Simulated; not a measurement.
# Cs2Mn2Sb2F2, PBE +U: a self-consistent calculation at fixed positions

Program: an electronic-structure code (development build), plane waves with its own PAW datasets. The cell is a known structure type with other elements put in, at an estimated volume. It was generated, and needn't be a real material.

## Input

Lengths are in Å, energies in eV and positions fractional. Keys for the starting density, mixing and convergence are left out.

```yaml
crystal:
  lattice:
    - [4.54071255, 0.0, 0.0]
    - [0.0, 4.54071255, 0.0]
    - [0.0, 0.0, 9.65813653]
  atoms:
    - { symbol: Cs, position: [0.25, 0.25, 0.35865] }
    - { symbol: Cs, position: [0.75, 0.75, 0.64135] }
    - { symbol: Mn, position: [0.25, 0.75, 0.0] }
    - { symbol: Mn, position: [0.75, 0.25, 0.0] }
    - { symbol: Sb, position: [0.25, 0.25, 0.81486] }
    - { symbol: Sb, position: [0.75, 0.75, 0.18514] }
    - { symbol: F, position: [0.25, 0.75, 0.5] }
    - { symbol: F, position: [0.75, 0.25, 0.5] }
kpoints:
  mp_grid: { grid: [4, 4, 2], shift: [0.0, 0.0, 0.0] }
magnetization:
  spin_polarized: true
scf:
  occupations: { method: fermi_dirac }
hamiltonian:
  pseudopotentials: { kind: paw }
  xc: pbe
  hubbard:
    projectors: all-electron-ortho-atomic
    sites:
      - { species: Mn, l: d, u_eff: 5.92 }
      - { species: F, l: p, u_eff: 0.0 }
    v: [{ species: [Mn, F], l: [d, p], v: 0.85, r_cut: 5.795 }]
total_charge: 2
basis:
  ecutwfc: 420
```

## Result

- Free energy: -33737.0284 eV per cell, -4217.1286 eV per atom (its zero depends on the PAW datasets)
- Energy extrapolated to zero smearing: -33736.9254 eV per cell
- Valence electrons: 90
- k-points at the start of the run: 12
- Spin: collinear
- Total spin moment of the cell: about 7.2 μB

Electrons near each atom are the smooth valence density's integral over a sphere (radii in Å: Cs 1.40, Mn 1.40, Sb 1.40, F 0.96). The spheres may overlap, only waves up to 11 Å⁻¹ are summed, and the values aren't ionic charges. The spin moments are the program's own, from other spheres that don't overlap.

| Atom | Electrons | Spin moment, μB |
|---|---|---|
| Cs 1 | 6.66 | -0.04 |
| Cs 2 | 6.66 | -0.04 |
| Mn 3 | 13.69 | 4.54 |
| Mn 4 | 13.69 | 4.54 |
| Sb 5 | 12.88 | -0.53 |
| Sb 6 | 12.88 | -0.53 |
| F 7 | 6.60 | -0.03 |
| F 8 | 6.60 | -0.03 |

Long-wave Fourier components of the smooth valence density, as its integral over the cell times exp(-iG·r), in electrons:

| h k l | d, Å | Re | Im |
|---|---|---|---|
| 0 0 1 | 9.658 | 15.6 | 0.00 |
| 0 0 2 | 4.829 | 19.7 | 0.00 |
| 0 1 1 | 4.109 | 12.3 | 0.00 |
| 0 1 -1 | 4.109 | -12.3 | 0.00 |
| 1 0 1 | 4.109 | 12.3 | 0.00 |
| 1 0 -1 | 4.109 | -12.3 | 0.00 |
| 0 1 2 | 3.308 | 21.0 | 0.00 |
| 0 1 -2 | 3.308 | -21.0 | 0.00 |
| 1 0 2 | 3.308 | 21.0 | 0.00 |
| 1 0 -2 | 3.308 | -21.0 | 0.00 |
| 0 0 3 | 3.219 | -1.59 | 0.00 |
| 1 1 0 | 3.211 | 7.22 | 0.00 |
| 1 -1 0 | 3.211 | -7.22 | 0.00 |
| 1 1 1 | 3.047 | 6.18 | 0.00 |

This state isn't known to be the ground state.
